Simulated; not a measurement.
# O3HfSr, r2SCAN: a self-consistent calculation at fixed positions

Program: an electronic-structure code (development build), plane waves with its own PAW datasets. The cell is a crystal's, with a point defect. It was generated, and needn't be a real material.

## Input

Lengths are in Å, energies in eV and positions fractional. Keys for the starting density, mixing and convergence are left out.

```yaml
crystal:
  lattice:
    - [4.206442, -0.024339, 0.024911]
    - [-0.024339, 4.242763, -0.007965]
    - [0.024911, -0.007965, 4.218087]
  atoms:
    - { symbol: O, position: [0.467777, 0.982947, 0.013417] }
    - { symbol: Hf, position: [0.033474, 0.455749, 0.027104] }
    - { symbol: O, position: [0.038463, 0.988181, 0.531213] }
    - { symbol: Sr, position: [0.508966, 0.513297, 0.500197] }
    - { symbol: O, position: [0.007237, 0.963352, 0.020816] }
kpoints:
  mp_grid: { grid: [4, 4, 4], shift: [0.5, 0.5, 0.0] }
magnetization:
  spin_polarized: false
scf:
  occupations: { method: fermi_dirac }
  lower_state_search: "off"
hamiltonian:
  pseudopotentials: { kind: paw }
  xc: r2scan
basis:
  ecutwfc: 500
```

## Result

- Free energy: -20987.6502 eV per cell, -4197.5300 eV per atom (its zero depends on the PAW datasets)
- Energy extrapolated to zero smearing: -20987.5982 eV per cell
- Valence electrons: 54
- k-points at the start of the run: 32
- Spin: not polarised

Electrons near each atom are the smooth valence density's integral over a sphere (radii in Å: O 0.95, Hf 1.40, Sr 1.40). The spheres may overlap, only waves up to 11 Å⁻¹ are summed, and the values aren't ionic charges.

| Atom | Electrons |
|---|---|
| O 1 | 5.41 |
| Hf 2 | 23.98 |
| O 3 | 5.39 |
| Sr 4 | 8.20 |
| O 5 | 5.56 |

Long-wave Fourier components of the smooth valence density, as the integral over the cell of the density times exp(-iG·r), in electrons:

| h k l | d, Å | Re | Im |
|---|---|---|---|
| 0 1 0 | 4.242 | -10.8 | -3.01 |
| 0 0 1 | 4.218 | 19.0 | -3.58 |
| 1 0 0 | 4.206 | 18.8 | -6.43 |
| 1 -1 0 | 3.004 | -6.73 | 5.33 |
| 0 1 -1 | 2.997 | -6.89 | -6.69 |
| 1 0 1 | 2.996 | 16.5 | -6.07 |
| 0 1 1 | 2.986 | -8.29 | -1.17 |
| 1 1 0 | 2.970 | -8.32 | -3.04 |
| 1 0 -1 | 2.961 | 17.4 | -1.55 |
| 1 -1 1 | 2.460 | -18.9 | 9.40 |
| 1 1 1 | 2.435 | -21.6 | 2.73 |
| 1 -1 -1 | 2.434 | -21.2 | 3.81 |
| 1 1 -1 | 2.422 | -21.3 | -3.35 |
| 0 2 0 | 2.121 | 22.9 | 9.05 |

This state isn't known to be the ground state.
